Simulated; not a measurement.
# SrHGeGa, r2SCAN: a self-consistent calculation at fixed positions

Program: an electronic-structure code (development build), plane waves with its own PAW datasets. The cell is strained, with displaced atoms. It was generated, and needn't be a real material.

## Input

Lengths are in Å, energies in eV and positions fractional. Keys for the starting density, mixing and convergence are left out.

```yaml
crystal:
  lattice:
    - [3.927968, -0.016298, 0.100889]
    - [-1.978098, 3.713507, -0.014465]
    - [0.118739, 0.048896, 4.768139]
  atoms:
    - { symbol: Sr, position: [0.052035, 0.00375, 0.985869] }
    - { symbol: H, position: [0.688354, 0.377826, 0.894219] }
    - { symbol: Ge, position: [0.366763, 0.660581, 0.410742] }
    - { symbol: Ga, position: [0.642564, 0.338379, 0.543799] }
kpoints:
  mp_grid: { grid: [5, 5, 4], shift: [0.5, 0.0, 0.0] }
magnetization:
  spin_polarized: false
scf:
  occupations: { method: fermi_dirac }
  lower_state_search: "off"
hamiltonian:
  pseudopotentials: { kind: paw }
  xc: r2scan
basis:
  ecutwfc: 500
```

## Result

- Free energy: -11665.8119 eV per cell, -2916.4530 eV per atom (its zero depends on the PAW datasets)
- Energy extrapolated to zero smearing: -11665.8096 eV per cell
- Valence electrons: 38
- k-points at the start of the run: 51
- Spin: not polarised

Electrons near each atom are the smooth valence density's integral over a sphere (radii in Å: Sr 1.40, H 0.66, Ge 1.40, Ga 1.40). The spheres may overlap, only waves up to 11 Å⁻¹ are summed, and the values aren't ionic charges.

| Atom | Electrons |
|---|---|
| Sr 1 | 8.14 |
| H 2 | 0.71 |
| Ge 3 | 13.29 |
| Ga 4 | 12.47 |

Long-wave Fourier components of the smooth valence density, as the integral over the cell of the density times exp(-iG·r), in electrons:

| h k l | d, Å | Re | Im |
|---|---|---|---|
| 0 0 1 | 4.763 | -13.0 | -2.20 |
| 0 1 0 | 3.705 | -6.00 | -0.02 |
| 1 -1 0 | 3.480 | -1.30 | -1.40 |
| 1 0 0 | 3.455 | -8.39 | -1.21 |
| 0 1 1 | 2.953 | 19.8 | 1.52 |
| 0 1 -1 | 2.896 | 6.10 | -1.52 |
| 1 0 1 | 2.872 | 8.70 | 0.48 |
| 1 -1 1 | 2.859 | 16.6 | -0.69 |
| 1 -1 -1 | 2.764 | 1.17 | -2.15 |
| 1 0 -1 | 2.728 | 19.7 | -3.51 |
| 0 0 2 | 2.381 | 13.7 | 4.51 |
| 1 -2 0 | 2.099 | 17.2 | -1.10 |
| 1 1 0 | 2.082 | 17.4 | -1.50 |
| 0 1 2 | 2.022 | -10.8 | -4.09 |

This state isn't known to be the ground state.
